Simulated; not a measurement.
# Au2Sr2Sb2, PBE: a self-consistent calculation at fixed positions

Program: an electronic-structure code (development build), plane waves with its own PAW datasets. The cell is strained, with displaced atoms. It was generated, and needn't be a real material.

## Input

Lengths are in Å, energies in eV and positions fractional. Keys for the starting density, mixing and convergence are left out.

```yaml
crystal:
  lattice:
    - [2.335627, 4.061886, -0.004278]
    - [-2.334597, 4.061291, 0.008895]
    - [-0.024518, 0.004962, 8.742767]
  atoms:
    - { symbol: Au, position: [0.013369, 0.032366, 0.978823] }
    - { symbol: Au, position: [0.966751, 0.007133, 0.488429] }
    - { symbol: Sr, position: [0.354072, 0.346021, 0.252661] }
    - { symbol: Sr, position: [0.708113, 0.671036, 0.725097] }
    - { symbol: Sb, position: [0.337362, 0.297864, 0.746287] }
    - { symbol: Sb, position: [0.713759, 0.649784, 0.260885] }
kpoints:
  mp_grid: { grid: [5, 5, 2], shift: [0.5, 0.5, 0.0] }
magnetization:
  spin_polarized: false
scf:
  occupations: { method: fermi_dirac }
  lower_state_search: "off"
hamiltonian:
  pseudopotentials: { kind: paw }
  xc: pbe
basis:
  ecutwfc: 420
```

## Result

- Free energy: -46353.3431 eV per cell, -7725.5572 eV per atom (its zero depends on the PAW datasets)
- Energy extrapolated to zero smearing: -46353.3054 eV per cell
- Valence electrons: 88
- k-points at the start of the run: 26
- Spin: not polarised

Electrons near each atom are the smooth valence density's integral over a sphere (radii in Å: Au 1.40, Sr 1.40, Sb 1.40). The spheres may overlap, only waves up to 11 Å⁻¹ are summed, and the values aren't ionic charges.

| Atom | Electrons |
|---|---|
| Au 1 | 17.66 |
| Au 2 | 17.71 |
| Sr 3 | 8.36 |
| Sr 4 | 8.41 |
| Sb 5 | 13.31 |
| Sb 6 | 13.30 |

Long-wave Fourier components of the smooth valence density, as the integral over the cell of the density times exp(-iG·r), in electrons:

| h k l | d, Å | Re | Im |
|---|---|---|---|
| 0 0 1 | 8.743 | -2.92 | 0.99 |
| 0 0 2 | 4.371 | -6.43 | 5.32 |
| 1 1 0 | 4.062 | 7.33 | -0.17 |
| 1 0 0 | 4.049 | 15.0 | 4.19 |
| 0 1 0 | 4.048 | 12.5 | -4.80 |
| 1 1 1 | 3.685 | -4.76 | -6.90 |
| 1 1 -1 | 3.682 | 6.45 | -3.57 |
| 0 1 1 | 3.681 | 9.50 | 1.20 |
| 1 0 -1 | 3.680 | -8.50 | -5.02 |
| 1 0 1 | 3.668 | 10.0 | -5.42 |
| 0 1 -1 | 3.666 | -8.24 | -7.51 |
| 0 1 2 | 2.978 | 35.7 | 3.17 |
| 1 1 2 | 2.977 | 39.0 | 2.47 |
| 1 0 -2 | 2.977 | 33.1 | -4.99 |

This state isn't known to be the ground state.
